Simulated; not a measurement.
# FeB2O6Mg, r2SCAN: a self-consistent calculation at fixed positions

Program: an electronic-structure code (development build), plane waves with its own PAW datasets. The cell is a known structure type with other elements put in, at an estimated volume. It was generated, and needn't be a real material.

## Input

Lengths are in Å, energies in eV and positions fractional. Keys for the starting density, mixing and convergence are left out.

```yaml
crystal:
  lattice:
    - [2.228501, 3.859875, 0.0]
    - [-2.228501, 3.859875, 0.0]
    - [-2.228501, 1.286622, 4.712349]
  atoms:
    - { symbol: Fe, position: [0.5, 0.0, 0.5] }
    - { symbol: B, position: [0.27, 0.46, 0.81] }
    - { symbol: B, position: [0.73, 0.54, 0.19] }
    - { symbol: O, position: [0.524, 0.243, 0.735] }
    - { symbol: O, position: [0.233, 0.789, 0.735] }
    - { symbol: O, position: [0.978, 0.498, 0.735] }
    - { symbol: O, position: [0.476, 0.757, 0.265] }
    - { symbol: O, position: [0.767, 0.211, 0.265] }
    - { symbol: O, position: [0.022, 0.502, 0.265] }
    - { symbol: Mg, position: [0.0, 0.0, 0.0] }
kpoints:
  mp_grid: { grid: [5, 5, 4], shift: [0.0, 0.5, 0.5] }
magnetization:
  spin_polarized: false
scf:
  occupations: { method: gaussian, width: 0.0178 }
  lower_state_search: "off"
hamiltonian:
  pseudopotentials: { kind: paw }
  xc: r2scan
basis:
  ecutwfc: 500
```

## Result

- Free energy: -10137.0665 eV per cell, -1013.7067 eV per atom (its zero depends on the PAW datasets)
- Energy extrapolated to zero smearing: -10137.0657 eV per cell
- Valence electrons: 68
- k-points at the start of the run: 50
- Spin: not polarised

Electrons near each atom are the smooth valence density's integral over a sphere (radii in Å: Fe 1.40, B 1.15, O 0.95, Mg 1.40). The spheres may overlap, only waves up to 11 Å⁻¹ are summed, and the values aren't ionic charges.

| Atom | Electrons |
|---|---|
| Fe 1 | 15.96 |
| B 2 | 6.91 |
| B 3 | 6.91 |
| O 4 | 6.01 |
| O 5 | 6.00 |
| O 6 | 6.00 |
| O 7 | 6.01 |
| O 8 | 6.00 |
| O 9 | 6.00 |
| Mg 10 | 9.98 |

Long-wave Fourier components of the smooth valence density, as its integral over the cell times exp(-iG·r), in electrons:

| h k l | d, Å | Re | Im |
|---|---|---|---|
| 0 0 1 | 4.712 | -6.85 | 0.00 |
| 0 1 1 | 3.724 | -3.91 | 0.00 |
| 1 1 0 | 3.724 | -3.92 | 0.00 |
| 1 0 0 | 3.724 | -3.92 | 0.00 |
| 0 1 0 | 3.388 | 9.82 | 0.00 |
| 1 1 1 | 3.388 | 9.82 | 0.00 |
| 1 0 -1 | 3.388 | 9.82 | 0.00 |
| 0 1 2 | 2.607 | 24.4 | 0.00 |
| 1 0 1 | 2.607 | 24.4 | 0.00 |
| 1 1 -1 | 2.607 | 24.4 | 0.00 |
| 0 0 2 | 2.356 | -7.44 | 0.00 |
| 1 1 2 | 2.281 | -3.78 | 0.00 |
| 0 1 -1 | 2.281 | -3.79 | 0.00 |
| 1 0 -2 | 2.281 | -3.78 | 0.00 |

This state isn't known to be the ground state.
